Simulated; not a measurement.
# Cs2Ni2Cl6, r2SCAN: a self-consistent calculation at fixed positions

Program: an electronic-structure code (development build), plane waves with its own PAW datasets. The cell is a slab in vacuum. It was generated, and needn't be a real material.

## Input

Lengths are in Å, energies in eV and positions fractional. Keys for the starting density, mixing and convergence are left out.

```yaml
crystal:
  lattice:
    - [7.185401, 0.0, 0.0]
    - [-3.428239, 6.303455, 0.0]
    - [0.0, 0.0, 21.45262256]
  atoms:
    - { symbol: Cs, position: [0.339159, 0.651737, 0.46818126] }
    - { symbol: Cs, position: [0.671237, 0.317125, 0.60175984] }
    - { symbol: Ni, position: [0.997364, 0.986364, 0.53339768] }
    - { symbol: Ni, position: [0.996592, 0.987034, 0.39622195] }
    - { symbol: Cl, position: [0.190405, 0.321328, 0.60377805] }
    - { symbol: Cl, position: [0.886337, 0.166321, 0.45699371] }
    - { symbol: Cl, position: [0.721493, 0.861956, 0.60097036] }
    - { symbol: Cl, position: [0.841543, 0.703996, 0.46049303] }
    - { symbol: Cl, position: [0.154677, 0.823326, 0.60083136] }
    - { symbol: Cl, position: [0.312569, 0.149573, 0.4619242] }
kpoints:
  mp_grid: { grid: [3, 3, 1], shift: [0.0, 0.5, 0.0] }
magnetization:
  spin_polarized: false
scf:
  occupations: { method: cold, width: 0.0199 }
  lower_state_search: "off"
hamiltonian:
  pseudopotentials: { kind: paw }
  xc: r2scan
efield:
  axis: 3
  dipole_correction: true
basis:
  ecutwfc: 500
```

## Result

- Free energy: -29573.6422 eV per cell, -2957.3642 eV per atom (its zero depends on the PAW datasets)
- Energy extrapolated to zero smearing: -29573.6422 eV per cell
- Valence electrons: 96
- k-points at the start of the run: 5
- Spin: not polarised

Electrons near each atom are the smooth valence density's integral over a sphere (radii in Å: Cs 1.40, Ni 1.38, Cl 1.28). The spheres may overlap, only waves up to 11 Å⁻¹ are summed, and the values aren't ionic charges.

| Atom | Electrons |
|---|---|
| Cs 1 | 6.68 |
| Cs 2 | 6.68 |
| Ni 3 | 17.28 |
| Ni 4 | 17.33 |
| Cl 5 | 6.13 |
| Cl 6 | 6.25 |
| Cl 7 | 6.18 |
| Cl 8 | 6.25 |
| Cl 9 | 6.14 |
| Cl 10 | 6.20 |

Long-wave Fourier components of the smooth valence density, as its integral over the cell times exp(-iG·r), in electrons:

| h k l | d, Å | Re | Im |
|---|---|---|---|
| 0 0 1 | 21.453 | -84.0 | 3.72 |
| 0 0 2 | 10.726 | 53.7 | -4.50 |
| 0 0 3 | 7.151 | -18.0 | 1.74 |
| 1 0 0 | 6.312 | 36.6 | -0.51 |
| 0 1 0 | 6.303 | 35.3 | 2.39 |
| 1 -1 0 | 6.172 | 37.3 | -1.21 |
| 1 0 1 | 6.056 | -32.6 | -5.63 |
| 1 0 -1 | 6.056 | -31.7 | 7.15 |
| 0 1 1 | 6.048 | -29.8 | -8.74 |
| 0 1 -1 | 6.048 | -32.5 | 3.81 |
| 1 -1 1 | 5.931 | -32.3 | -5.90 |
| 1 -1 -1 | 5.931 | -33.8 | 7.55 |
| 1 0 2 | 5.440 | 21.6 | 7.70 |
| 1 0 -2 | 5.440 | 20.1 | -10.4 |

This state isn't known to be the ground state.
